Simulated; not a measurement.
# Br6Ag2, a composed functional: a self-consistent calculation at fixed positions

Program: an electronic-structure code (development build), plane waves with its own PAW datasets. The cell is a known structure type with other elements put in, at an estimated volume. It was generated, and needn't be a real material.

## Input

Lengths are in Å, energies in eV and positions fractional. Keys for the starting density, mixing and convergence are left out.

```yaml
crystal:
  lattice:
    - [6.485047, 0.0, 0.0]
    - [3.242524, -5.651256, 0.0]
    - [2.092395, 0.0, -6.181702]
  atoms:
    - { symbol: Br, position: [0.419, 0.656, 0.228] }
    - { symbol: Br, position: [0.925, 0.656, 0.772] }
    - { symbol: Br, position: [0.581, 0.344, 0.772] }
    - { symbol: Br, position: [0.075, 0.344, 0.228] }
    - { symbol: Ag, position: [0.167, 0.666, 0.0] }
    - { symbol: Ag, position: [0.833, 0.334, 0.0] }
    - { symbol: Br, position: [0.233, 0.0, 0.774] }
    - { symbol: Br, position: [0.767, 0.0, 0.226] }
kpoints:
  mp_grid: { grid: [4, 3, 3], shift: [0.0, 0.0, 0.0] }
magnetization:
  spin_polarized: false
scf:
  occupations: { method: fermi_dirac }
  lower_state_search: "off"
hamiltonian:
  pseudopotentials: { kind: paw }
  xc:
    exchange: { pbe: { weight: 1.0, kappa: 0.476, mu: 0.2793 } }
    correlation: pbe
basis:
  ecutwfc: 420
```

## Result

- Free energy: -32057.7071 eV per cell, -4007.2134 eV per atom (its zero depends on the PAW datasets)
- Energy extrapolated to zero smearing: -32057.5181 eV per cell
- Valence electrons: 80
- k-points at the start of the run: 19
- Spin: not polarised

Electrons near each atom are the smooth valence density's integral over a sphere (radii in Å: Br 1.40, Ag 1.40). The spheres may overlap, only waves up to 11 Å⁻¹ are summed, and the values aren't ionic charges.

| Atom | Electrons |
|---|---|
| Br 1 | 6.02 |
| Br 2 | 6.02 |
| Br 3 | 6.02 |
| Br 4 | 6.02 |
| Ag 5 | 18.19 |
| Ag 6 | 18.19 |
| Br 7 | 6.01 |
| Br 8 | 6.01 |

Long-wave Fourier components of the smooth valence density, as its integral over the cell times exp(-iG·r), in electrons:

| h k l | d, Å | Re | Im |
|---|---|---|---|
| 0 0 1 | 6.182 | 38.7 | 0.00 |
| 0 1 0 | 5.651 | -17.9 | 0.00 |
| 1 0 0 | 5.397 | 17.6 | 0.00 |
| 1 1 0 | 5.397 | 17.6 | 0.00 |
| 1 0 1 | 4.788 | 16.4 | 0.00 |
| 1 1 1 | 4.788 | 16.4 | 0.00 |
| 0 1 1 | 4.171 | -15.1 | 0.00 |
| 0 1 -1 | 4.171 | -15.1 | 0.00 |
| 1 0 -1 | 3.595 | 13.6 | 0.00 |
| 1 1 -1 | 3.595 | 13.6 | 0.00 |
| 1 -1 0 | 3.212 | -25.8 | 0.00 |
| 1 2 0 | 3.212 | -25.8 | 0.00 |
| 2 1 1 | 3.188 | 24.3 | 0.00 |
| 0 0 2 | 3.091 | 8.72 | 0.00 |

This state isn't known to be the ground state.
